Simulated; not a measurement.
# Co2TaGa, HSE06: a self-consistent calculation at fixed positions

Program: an electronic-structure code (development build), plane waves with its own PAW datasets. The cell is strained, with displaced atoms. It was generated, and needn't be a real material.

## Input

Lengths are in Å, energies in eV and positions fractional. Keys for the starting density, mixing and convergence are left out.

```yaml
crystal:
  lattice:
    - [-0.129385, 3.05219, 2.919739]
    - [3.138643, -0.014056, 2.804409]
    - [3.072445, 2.870662, 0.052143]
  atoms:
    - { symbol: Co, position: [0.262646, 0.279705, 0.265285], spin: 3.0 }
    - { symbol: Co, position: [0.745219, 0.769175, 0.756907], spin: 3.0 }
    - { symbol: Ta, position: [0.50913, 0.492183, 0.491576] }
    - { symbol: Ga, position: [0.993774, 0.008363, 0.011603] }
kpoints:
  mp_grid: { grid: [5, 5, 5], shift: [0, 0, 0] }
magnetization:
  spin_polarized: true
scf:
  occupations: { method: fermi_dirac }
hamiltonian:
  pseudopotentials: { kind: paw }
  xc: hse06
basis:
  ecutwfc: 420
```

## Result

- Free energy: -23965.5639 eV per cell, -5991.3910 eV per atom (its zero depends on the PAW datasets)
- Energy extrapolated to zero smearing: -23965.5553 eV per cell
- Valence electrons: 60
- k-points at the start of the run: 63
- Spin: collinear
- Total spin moment of the cell: about 2.0 μB

Electrons near each atom are the smooth valence density's integral over a sphere (radii in Å: Co 1.39, Ta 1.40, Ga 1.40). The spheres may overlap, only waves up to 11 Å⁻¹ are summed, and the values aren't ionic charges. The spin moments are the program's own, from other spheres that don't overlap.

| Atom | Electrons | Spin moment, μB |
|---|---|---|
| Co 1 | 17.08 | 1.40 |
| Co 2 | 17.07 | 1.40 |
| Ta 3 | 11.34 | -0.24 |
| Ga 4 | 12.47 | -0.01 |

Long-wave Fourier components of the smooth valence density, as the integral over the cell of the density times exp(-iG·r), in electrons:

| h k l | d, Å | Re | Im |
|---|---|---|---|
| 1 0 0 | 3.606 | 0.58 | 0.89 |
| 1 1 1 | 3.417 | 5.21 | -1.96 |
| 0 1 0 | 3.416 | 1.36 | -0.76 |
| 0 0 1 | 3.327 | 1.61 | -1.05 |
| 0 1 1 | 3.165 | -9.11 | 5.34 |
| 1 0 1 | 2.960 | -9.49 | 2.05 |
| 1 1 0 | 2.832 | -9.19 | 4.19 |
| 1 -1 0 | 2.233 | 32.5 | 2.94 |
| 1 0 -1 | 2.130 | 31.2 | 1.30 |
| 2 1 1 | 2.107 | 29.9 | -5.70 |
| 1 1 2 | 2.097 | 29.5 | -6.95 |
| 1 2 1 | 2.091 | 28.8 | -8.33 |
| 0 1 -1 | 1.991 | 29.2 | -1.46 |
| 1 -1 -1 | 1.932 | 3.43 | 1.62 |

This state isn't known to be the ground state.
